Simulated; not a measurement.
# Tl4Au2Cd8, r2SCAN: a self-consistent calculation at fixed positions

Program: an electronic-structure code (development build), plane waves with its own PAW datasets. The cell is a known structure type with other elements put in, at an estimated volume. It was generated, and needn't be a real material.

## Input

Lengths are in Å, energies in eV and positions fractional. Keys for the starting density, mixing and convergence are left out.

```yaml
crystal:
  lattice:
    - [6.736079, 0.0, 0.0]
    - [0.0, 7.008653, 0.0]
    - [2.524478, 0.0, 7.792451]
  atoms:
    - { symbol: Tl, position: [0.25638, 0.52333, 0.43317] }
    - { symbol: Tl, position: [0.74362, 0.02333, 0.56683] }
    - { symbol: Au, position: [0.7813, 0.4725, 0.7976] }
    - { symbol: Au, position: [0.2187, 0.9725, 0.2024] }
    - { symbol: Cd, position: [0.0182, 0.2464, 0.2562] }
    - { symbol: Cd, position: [0.9818, 0.7464, 0.7438] }
    - { symbol: Cd, position: [0.035, 0.2356, 0.7275] }
    - { symbol: Cd, position: [0.965, 0.7356, 0.2725] }
    - { symbol: Tl, position: [0.2269, 0.5125, 0.94563] }
    - { symbol: Tl, position: [0.7731, 0.0125, 0.05437] }
    - { symbol: Cd, position: [0.5837, 0.4523, 0.6199] }
    - { symbol: Cd, position: [0.4163, 0.9523, 0.3801] }
    - { symbol: Cd, position: [0.5953, 0.4447, 0.0832] }
    - { symbol: Cd, position: [0.4047, 0.9447, 0.9168] }
kpoints:
  mp_grid: { grid: [3, 3, 3], shift: [0.0, 0.5, 0.5] }
magnetization:
  spin_polarized: false
scf:
  occupations: { method: fermi_dirac }
  lower_state_search: "off"
hamiltonian:
  pseudopotentials: { kind: paw }
  xc: r2scan
basis:
  ecutwfc: 500
```

## Result

- Free energy: -138297.7439 eV per cell, -9878.4103 eV per atom (its zero depends on the PAW datasets)
- Energy extrapolated to zero smearing: -138297.6495 eV per cell
- Valence electrons: 250
- k-points at the start of the run: 10
- Spin: not polarised

Electrons near each atom are the smooth valence density's integral over a sphere (radii in Å: Tl 1.40, Au 1.40, Cd 1.40). The spheres may overlap, only waves up to 11 Å⁻¹ are summed, and the values aren't ionic charges.

| Atom | Electrons |
|---|---|
| Tl 1 | 11.30 |
| Tl 2 | 11.30 |
| Au 3 | 18.61 |
| Au 4 | 18.61 |
| Cd 5 | 18.92 |
| Cd 6 | 18.92 |
| Cd 7 | 18.90 |
| Cd 8 | 18.90 |
| Tl 9 | 11.30 |
| Tl 10 | 11.30 |
| Cd 11 | 18.96 |
| Cd 12 | 18.96 |
| Cd 13 | 18.91 |
| Cd 14 | 18.91 |

Long-wave Fourier components of the smooth valence density, as its integral over the cell times exp(-iG·r), in electrons:

| h k l | d, Å | Re | Im |
|---|---|---|---|
| 0 0 1 | 7.793 | 9.43 | 0.00 |
| 1 0 0 | 6.408 | 19.0 | 0.00 |
| 1 0 1 | 5.926 | -35.1 | 0.00 |
| 0 1 1 | 5.211 | 6.60 | -32.8 |
| 0 1 -1 | 5.211 | -6.60 | 32.8 |
| 1 1 0 | 4.729 | 9.90 | -25.7 |
| 1 -1 0 | 4.729 | -9.90 | -25.7 |
| 1 1 1 | 4.525 | 2.17 | -10.5 |
| 1 -1 1 | 4.525 | -2.17 | -10.5 |
| 1 0 -1 | 4.337 | 24.7 | 0.00 |
| 1 0 2 | 3.906 | -40.3 | 0.00 |
| 0 0 2 | 3.896 | -41.5 | 0.00 |
| 1 1 -1 | 3.688 | 4.33 | -11.8 |
| 1 -1 -1 | 3.688 | -4.33 | -11.8 |

This state isn't known to be the ground state.
